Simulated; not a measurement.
# Ba2IrLi, PBE: a self-consistent calculation at fixed positions

Program: an electronic-structure code (development build), plane waves with its own PAW datasets. The cell is a known structure type with other elements put in, then strained and with its atoms displaced. It was generated, and needn't be a real material.

## Input

Lengths are in Å, energies in eV and positions fractional. Keys for the starting density, mixing and convergence are left out.

```yaml
crystal:
  lattice:
    - [0.1047, 3.877615, 3.817932]
    - [3.66594, 0.120145, 3.802488]
    - [3.700447, 3.896677, 0.085638]
  atoms:
    - { symbol: Ba, position: [0.251465, 0.242256, 0.261306] }
    - { symbol: Ba, position: [0.747573, 0.779077, 0.724596] }
    - { symbol: Ir, position: [0.979369, 0.995688, 0.024195] }
    - { symbol: Li, position: [0.474496, 0.515635, 0.528444] }
kpoints:
  mp_grid: { grid: [4, 4, 4], shift: [0.5, 0.0, 0.0] }
magnetization:
  spin_polarized: false
scf:
  occupations: { method: fermi_dirac }
  lower_state_search: "off"
hamiltonian:
  pseudopotentials: { kind: paw }
  xc: pbe
basis:
  ecutwfc: 420
```

## Result

- Free energy: -24038.7376 eV per cell, -6009.6844 eV per atom (its zero depends on the PAW datasets)
- Energy extrapolated to zero smearing: -24038.6979 eV per cell
- Valence electrons: 40
- k-points at the start of the run: 32
- Spin: not polarised

Electrons near each atom are the smooth valence density's integral over a sphere (radii in Å: Ba 1.40, Ir 1.40, Li 1.40). The spheres may overlap, only waves up to 11 Å⁻¹ are summed, and the values aren't ionic charges.

| Atom | Electrons |
|---|---|
| Ba 1 | 7.49 |
| Ba 2 | 7.49 |
| Ir 3 | 15.84 |
| Li 4 | 2.59 |

Long-wave Fourier components of the smooth valence density, as its integral over the cell times exp(-iG·r), in electrons:

| h k l | d, Å | Re | Im |
|---|---|---|---|
| 1 1 1 | 4.436 | 11.3 | 0.32 |
| 0 0 1 | 4.305 | 9.56 | -1.67 |
| 1 0 0 | 4.271 | 10.7 | 1.35 |
| 0 1 0 | 4.253 | 12.2 | 0.49 |
| 1 0 1 | 3.824 | 4.49 | -0.78 |
| 1 1 0 | 3.766 | 4.36 | 2.63 |
| 0 1 1 | 3.628 | 4.38 | -1.79 |
| 2 1 1 | 2.719 | 16.1 | 1.19 |
| 1 1 2 | 2.682 | 15.6 | -1.66 |
| 0 1 -1 | 2.649 | 15.2 | 1.13 |
| 1 2 1 | 2.637 | 15.4 | -0.52 |
| 1 0 -1 | 2.590 | 14.5 | 2.70 |
| 1 -1 0 | 2.585 | 14.8 | 1.62 |
| 2 1 2 | 2.337 | 5.19 | 0.07 |

This state isn't known to be the ground state.
